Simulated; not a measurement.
# Y2O4V, a composed functional: a self-consistent calculation at fixed positions

Program: an electronic-structure code (development build), plane waves with its own PAW datasets. The cell is a known structure type with other elements put in, then strained and with its atoms displaced. It was generated, and needn't be a real material.

## Input

Lengths are in Å, energies in eV and positions fractional. Keys for the starting density, mixing and convergence are left out.

```yaml
crystal:
  lattice:
    - [0.010496, 3.572218, -0.005456]
    - [3.556535, 0.010496, 0.004562]
    - [1.776235, 1.800065, -5.748424]
  atoms:
    - { symbol: "Y", position: [0.360459, 0.351238, 0.284076] }
    - { symbol: "Y", position: [0.637921, 0.648378, 0.706194] }
    - { symbol: O, position: [0.500504, 0.000278, 0.000913] }
    - { symbol: O, position: [0.002526, 0.500029, 0.993284] }
    - { symbol: V, position: [0.988659, 0.006669, 0.000899] }
    - { symbol: O, position: [0.166162, 0.168726, 0.663214] }
    - { symbol: O, position: [0.835464, 0.820385, 0.333968] }
kpoints:
  mp_grid: { grid: [5, 5, 3], shift: [0.5, 0.5, 0.5] }
magnetization:
  spin_polarized: false
scf:
  occupations: { method: gaussian, width: 0.0692 }
  lower_state_search: "off"
hamiltonian:
  pseudopotentials: { kind: paw }
  xc: { exchange: pbe, correlation: pbe }
basis:
  ecutwfc: 420
```

## Result

- Free energy: -12887.3047 eV per cell, -1841.0435 eV per atom (its zero depends on the PAW datasets)
- Energy extrapolated to zero smearing: -12887.3003 eV per cell
- Valence electrons: 59
- k-points at the start of the run: 38
- Spin: not polarised

Electrons near each atom are the smooth valence density's integral over a sphere (radii in Å: Y 1.40, O 0.95, V 1.40). The spheres may overlap, only waves up to 11 Å⁻¹ are summed, and the values aren't ionic charges.

| Atom | Electrons |
|---|---|
| Y 1 | 9.14 |
| Y 2 | 9.14 |
| O 3 | 5.97 |
| O 4 | 5.97 |
| V 5 | 15.20 |
| O 6 | 5.76 |
| O 7 | 5.78 |

Long-wave Fourier components of the smooth valence density, as its integral over the cell times exp(-iG·r), in electrons:

| h k l | d, Å | Re | Im |
|---|---|---|---|
| 0 0 1 | 5.748 | 12.5 | -0.04 |
| 1 0 1 | 3.414 | 6.68 | 0.53 |
| 1 0 0 | 3.408 | 6.22 | 0.52 |
| 0 1 0 | 3.400 | 6.36 | -0.25 |
| 0 1 1 | 3.395 | 6.56 | -0.69 |
| 0 0 2 | 2.874 | 3.82 | -0.41 |
| 1 0 2 | 2.617 | 7.67 | 1.25 |
| 0 1 -1 | 2.610 | 7.66 | -0.54 |
| 1 0 -1 | 2.609 | 7.35 | 0.25 |
| 0 1 2 | 2.603 | 7.39 | -0.73 |
| 1 1 1 | 2.528 | 15.8 | 0.73 |
| 1 -1 0 | 2.513 | 15.6 | 0.62 |
| 1 1 2 | 2.314 | -6.00 | -0.36 |
| 1 1 0 | 2.314 | -6.18 | 0.15 |

This state isn't known to be the ground state.
